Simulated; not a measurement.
# HgO2Na2, PBEsol: a self-consistent calculation at fixed positions

Program: an electronic-structure code (development build), plane waves with its own PAW datasets. The cell is a known structure type with other elements put in, at an estimated volume. It was generated, and needn't be a real material.

## Input

Lengths are in Å, energies in eV and positions fractional. Keys for the starting density, mixing and convergence are left out.

```yaml
crystal:
  lattice:
    - [0.0, 3.52035, 0.0]
    - [3.52035, 0.0, 0.0]
    - [1.760175, 1.760175, -6.274664]
  atoms:
    - { symbol: Hg, position: [0.0, 0.0, 0.0] }
    - { symbol: O, position: [0.1399, 0.1399, 0.7202] }
    - { symbol: O, position: [0.8601, 0.8601, 0.2798] }
    - { symbol: Na, position: [0.3302, 0.3302, 0.3396] }
    - { symbol: Na, position: [0.6698, 0.6698, 0.6604] }
kpoints:
  mp_grid: { grid: [5, 5, 3], shift: [0.0, 0.0, 0.5] }
magnetization:
  spin_polarized: false
scf:
  occupations: { method: fermi_dirac }
  lower_state_search: "off"
hamiltonian:
  pseudopotentials: { kind: paw }
  xc: pbesol
basis:
  ecutwfc: 420
```

## Result

- Free energy: -17740.4342 eV per cell, -3548.0868 eV per atom (its zero depends on the PAW datasets)
- Energy extrapolated to zero smearing: -17740.4342 eV per cell
- Valence electrons: 50
- k-points at the start of the run: 24
- Spin: not polarised

Electrons near each atom are the smooth valence density's integral over a sphere (radii in Å: Hg 1.40, O 0.95, Na 1.40). The spheres may overlap, only waves up to 11 Å⁻¹ are summed, and the values aren't ionic charges.

| Atom | Electrons |
|---|---|
| Hg 1 | 19.76 |
| O 2 | 5.80 |
| O 3 | 5.80 |
| Na 4 | 8.34 |
| Na 5 | 8.34 |

Long-wave Fourier components of the smooth valence density, as its integral over the cell times exp(-iG·r), in electrons:

| h k l | d, Å | Re | Im |
|---|---|---|---|
| 0 0 1 | 6.275 | 6.72 | 0.00 |
| 0 1 0 | 3.389 | 13.1 | 0.00 |
| 0 1 1 | 3.389 | 13.1 | 0.00 |
| 1 0 0 | 3.389 | 13.1 | 0.00 |
| 1 0 1 | 3.389 | 13.1 | 0.00 |
| 0 0 2 | 3.137 | -1.71 | 0.00 |
| 0 1 2 | 2.693 | 16.6 | 0.00 |
| 0 1 -1 | 2.693 | 16.6 | 0.00 |
| 1 0 2 | 2.693 | 16.6 | 0.00 |
| 1 0 -1 | 2.693 | 16.6 | 0.00 |
| 1 1 1 | 2.489 | 30.2 | 0.00 |
| 1 -1 0 | 2.489 | 30.2 | 0.00 |
| 1 1 0 | 2.314 | 1.82 | 0.00 |
| 1 1 2 | 2.314 | 1.82 | 0.00 |

This state isn't known to be the ground state.
